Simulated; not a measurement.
# Na2MgC2Se6, PBE: a self-consistent calculation at fixed positions

Program: an electronic-structure code (development build), plane waves with its own PAW datasets. The cell is a known structure type with other elements put in, then strained and with its atoms displaced. It was generated, and needn't be a real material.

## Input

Lengths are in Å, energies in eV and positions fractional. Keys for the starting density, mixing and convergence are left out.

```yaml
crystal:
  lattice:
    - [2.941867, 5.282982, 0.079493]
    - [-3.120719, 5.386242, 0.02759]
    - [0.117061, -3.48798, 6.844817]
  atoms:
    - { symbol: Na, position: [0.196995, 0.203614, 0.60604] }
    - { symbol: Na, position: [0.794453, 0.807893, 0.398315] }
    - { symbol: Mg, position: [0.99846, 0.996551, 0.998736] }
    - { symbol: C, position: [0.593904, 0.588092, 0.772487] }
    - { symbol: C, position: [0.408722, 0.410542, 0.232677] }
    - { symbol: Se, position: [0.796872, 0.301938, 0.766193] }
    - { symbol: Se, position: [0.668555, 0.81299, 0.765396] }
    - { symbol: Se, position: [0.297865, 0.664241, 0.769765] }
    - { symbol: Se, position: [0.201628, 0.698591, 0.235647] }
    - { symbol: Se, position: [0.328629, 0.193342, 0.229305] }
    - { symbol: Se, position: [0.707261, 0.324568, 0.238686] }
kpoints:
  mp_grid: { grid: [4, 4, 3], shift: [0.5, 0.0, 0.5] }
magnetization:
  spin_polarized: false
scf:
  occupations: { method: fermi_dirac }
  lower_state_search: "off"
hamiltonian:
  pseudopotentials: { kind: paw }
  xc: pbe
basis:
  ecutwfc: 420
```

## Result

- Free energy: -38205.9584 eV per cell, -3473.2689 eV per atom (its zero depends on the PAW datasets)
- Energy extrapolated to zero smearing: -38205.9304 eV per cell
- Valence electrons: 132
- k-points at the start of the run: 24
- Spin: not polarised

Electrons near each atom are the smooth valence density's integral over a sphere (radii in Å: Na 1.40, Mg 1.40, C 1.06, Se 1.40). The spheres may overlap, only waves up to 11 Å⁻¹ are summed, and the values aren't ionic charges.

| Atom | Electrons |
|---|---|
| Na 1 | 8.29 |
| Na 2 | 8.27 |
| Mg 3 | 9.20 |
| C 4 | 5.19 |
| C 5 | 5.27 |
| Se 6 | 15.94 |
| Se 7 | 15.60 |
| Se 8 | 15.87 |
| Se 9 | 15.89 |
| Se 10 | 15.73 |
| Se 11 | 15.88 |

Long-wave Fourier components of the smooth valence density, as its integral over the cell times exp(-iG·r), in electrons:

| h k l | d, Å | Re | Im |
|---|---|---|---|
| 0 0 1 | 6.879 | 5.90 | 0.20 |
| 0 1 0 | 5.170 | -3.94 | -0.67 |
| 1 1 -1 | 5.137 | -4.48 | 0.62 |
| 1 0 0 | 5.066 | -5.06 | 0.30 |
| 1 1 0 | 4.777 | 20.0 | 1.23 |
| 0 1 -1 | 4.757 | 20.2 | 0.76 |
| 1 0 -1 | 4.593 | 20.1 | -0.64 |
| 1 0 1 | 3.706 | -13.4 | -1.23 |
| 0 1 1 | 3.703 | -12.8 | -0.24 |
| 1 1 -2 | 3.670 | -12.1 | -2.85 |
| 0 0 2 | 3.439 | -63.5 | 0.93 |
| 1 1 1 | 3.296 | 38.6 | -0.12 |
| 0 1 -2 | 3.275 | 40.2 | 1.61 |
| 1 0 -2 | 3.193 | 40.1 | 0.48 |

This state isn't known to be the ground state.
